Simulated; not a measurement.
# EuCuGa3, LDA +U: a self-consistent calculation at fixed positions

Program: an electronic-structure code (development build), plane waves with its own PAW datasets. The cell is strained, with displaced atoms. It was generated, and needn't be a real material.

## Input

Lengths are in Å, energies in eV and positions fractional. Keys for the starting density, mixing and convergence are left out.

```yaml
crystal:
  lattice:
    - [-0.011423, 4.24832, -0.10773]
    - [4.202767, -0.011423, -0.096873]
    - [2.217247, 2.25365, -5.436917]
  atoms:
    - { symbol: Eu, position: [0.197408, 0.143615, 0.705753], spin: 7, spin_axis: [1.0, 0.0, 0.0] }
    - { symbol: Cu, position: [0.43804, 0.461857, 0.034647], spin: 1, spin_axis: [-0.5, 0.86602, 0.0] }
    - { symbol: Ga, position: [0.899986, 0.458335, 0.16884] }
    - { symbol: Ga, position: [0.337359, 0.848343, 0.257799] }
    - { symbol: Ga, position: [0.779901, 0.795708, 0.418402] }
kpoints:
  mp_grid: { grid: [5, 5, 4], shift: [0.0, 0.5, 0.5] }
magnetization:
  noncollinear: true
  spin_orbit: false
scf:
  occupations: { method: fermi_dirac, width: 0.0291 }
hamiltonian:
  pseudopotentials: { kind: paw }
  xc: lda
  hubbard:
    projectors: all-electron-ortho-atomic
    sites:
      - { species: Cu, l: d, u_eff: 5.27 }
      - { species: Eu, l: f, u_eff: 2.86 }
basis:
  ecutwfc: 420
```

## Result

- Free energy: -26241.9914 eV per cell, -5248.3983 eV per atom (its zero depends on the PAW datasets)
- Energy extrapolated to zero smearing: -26241.9889 eV per cell
- Valence electrons: 75
- k-points at the start of the run: 100
- Spin: spinor wavefunctions
- Total spin moment of the cell: about (7.1, 0.0, 0.0) μB

Electrons near each atom are the smooth valence density's integral over a sphere (radii in Å: Eu 1.40, Cu 1.40, Ga 1.40). The spheres may overlap, only waves up to 11 Å⁻¹ are summed, and the values aren't ionic charges. The spin moments are the program's own, under a smooth weight round each atom that overlaps its neighbours', so an atom can show some of a neighbour's spin and they needn't add up to the total.

| Atom | Electrons | Spin moment (x, y, z), μB |
|---|---|---|
| Eu 1 | 14.87 | 6.48, 0.00, 0.00 |
| Cu 2 | 18.94 | 0.01, 0.00, 0.00 |
| Ga 3 | 12.51 | 0.00, 0.00, 0.00 |
| Ga 4 | 12.49 | 0.01, 0.00, 0.00 |
| Ga 5 | 12.50 | 0.00, 0.00, 0.00 |

Eigenvalues of the Hubbard occupation matrices (spin and orbital together):

- Eu 1 4f: 0.00 0.00 0.00 0.00 0.00 0.00 0.00 0.97 0.98 0.98 0.98 0.98 0.99 0.99
- Cu 2 3d: 0.96 0.96 0.98 0.98 0.98 0.98 0.99 0.99 0.99 0.99

Long-wave Fourier components of the smooth valence density, as its integral over the cell times exp(-iG·r), in electrons:

| h k l | d, Å | Re | Im |
|---|---|---|---|
| 0 0 1 | 5.325 | 8.24 | -17.3 |
| 1 0 1 | 4.013 | -1.95 | -4.30 |
| 0 1 1 | 3.970 | -6.03 | 0.19 |
| 1 0 0 | 3.875 | -6.21 | -9.91 |
| 0 1 0 | 3.847 | -9.45 | 2.58 |
| 1 -1 0 | 2.996 | 15.1 | -4.05 |
| 1 1 1 | 2.974 | 14.2 | 1.74 |
| 1 0 2 | 2.794 | -21.7 | 10.5 |
| 0 1 2 | 2.775 | -31.5 | 14.1 |
| 1 1 2 | 2.676 | 1.04 | 23.1 |
| 0 0 2 | 2.663 | -3.28 | -9.50 |
| 1 0 -1 | 2.657 | -19.0 | -10.4 |
| 0 1 -1 | 2.652 | -35.6 | -18.9 |
| 1 -1 1 | 2.614 | 0.61 | 16.5 |

This state isn't known to be the ground state.
